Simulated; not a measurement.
# Pd3Sc, a composed functional: a self-consistent calculation at fixed positions

Program: an electronic-structure code (development build), plane waves with its own PAW datasets. The cell matches entry 1538767 of the Crystallography Open Database, at 1.039 times its volume per atom.

## Input

Lengths are in Å, energies in eV and positions fractional. Keys for the starting density, mixing and convergence are left out.

```yaml
crystal:
  lattice:
    - [4.00922903, 0.0, 0.0]
    - [0.0, 4.00922903, 0.0]
    - [0.0, 0.0, 4.00922903]
  atoms:
    - { symbol: Pd, position: [0.0, 0.5, 0.5] }
    - { symbol: Pd, position: [0.5, 0.0, 0.5] }
    - { symbol: Pd, position: [0.5, 0.5, 0.0] }
    - { symbol: Sc, position: [0.0, 0.0, 0.0] }
kpoints:
  mp_grid: { grid: [3, 3, 3], shift: [0, 0, 0] }
magnetization:
  spin_polarized: false
scf:
  occupations: { method: fermi_dirac }
hamiltonian:
  pseudopotentials: { kind: paw }
  xc: { exchange: pbesol, correlation: pbesol, exx: { coeff: 0.441 } }
basis:
  ecutwfc: 420
```

## Result

The hybrid ran on the mesh above. Its free energy and density were then corrected to a 5×5×5 mesh, by adding the change that a PBEsol run showed between the two meshes.

- Free energy: -22957.6358 eV per cell, -5739.4089 eV per atom (its zero depends on the PAW datasets)
- Valence electrons: 65
- k-points at the start of the run: 4
- Spin: not polarised

Electrons near each atom are the smooth valence density's integral over a sphere (radii in Å: Pd 1.40, Sc 1.40). The spheres may overlap, only waves up to 11 Å⁻¹ are summed, and the values aren't ionic charges.

| Atom | Electrons |
|---|---|
| Pd 1 | 17.47 |
| Pd 2 | 17.47 |
| Pd 3 | 17.47 |
| Sc 4 | 9.43 |

Long-wave Fourier components of the smooth valence density, as its integral over the cell times exp(-iG·r), in electrons:

| h k l | d, Å | Re | Im |
|---|---|---|---|
| 0 0 1 | 4.009 | -6.47 | 0.00 |
| 0 1 0 | 4.009 | -6.47 | 0.00 |
| 1 0 0 | 4.009 | -6.47 | 0.00 |
| 0 1 1 | 2.835 | -5.32 | 0.00 |
| 0 1 -1 | 2.835 | -5.32 | 0.00 |
| 1 0 1 | 2.835 | -5.32 | 0.00 |
| 1 0 -1 | 2.835 | -5.32 | 0.00 |
| 1 1 0 | 2.835 | -5.32 | 0.00 |
| 1 -1 0 | 2.835 | -5.32 | 0.00 |
| 1 1 1 | 2.315 | 31.9 | 0.00 |
| 1 1 -1 | 2.315 | 31.9 | 0.00 |
| 1 -1 1 | 2.315 | 31.9 | 0.00 |
| 1 -1 -1 | 2.315 | 31.9 | 0.00 |
| 0 0 2 | 2.005 | 26.4 | 0.00 |

This state isn't known to be the ground state.
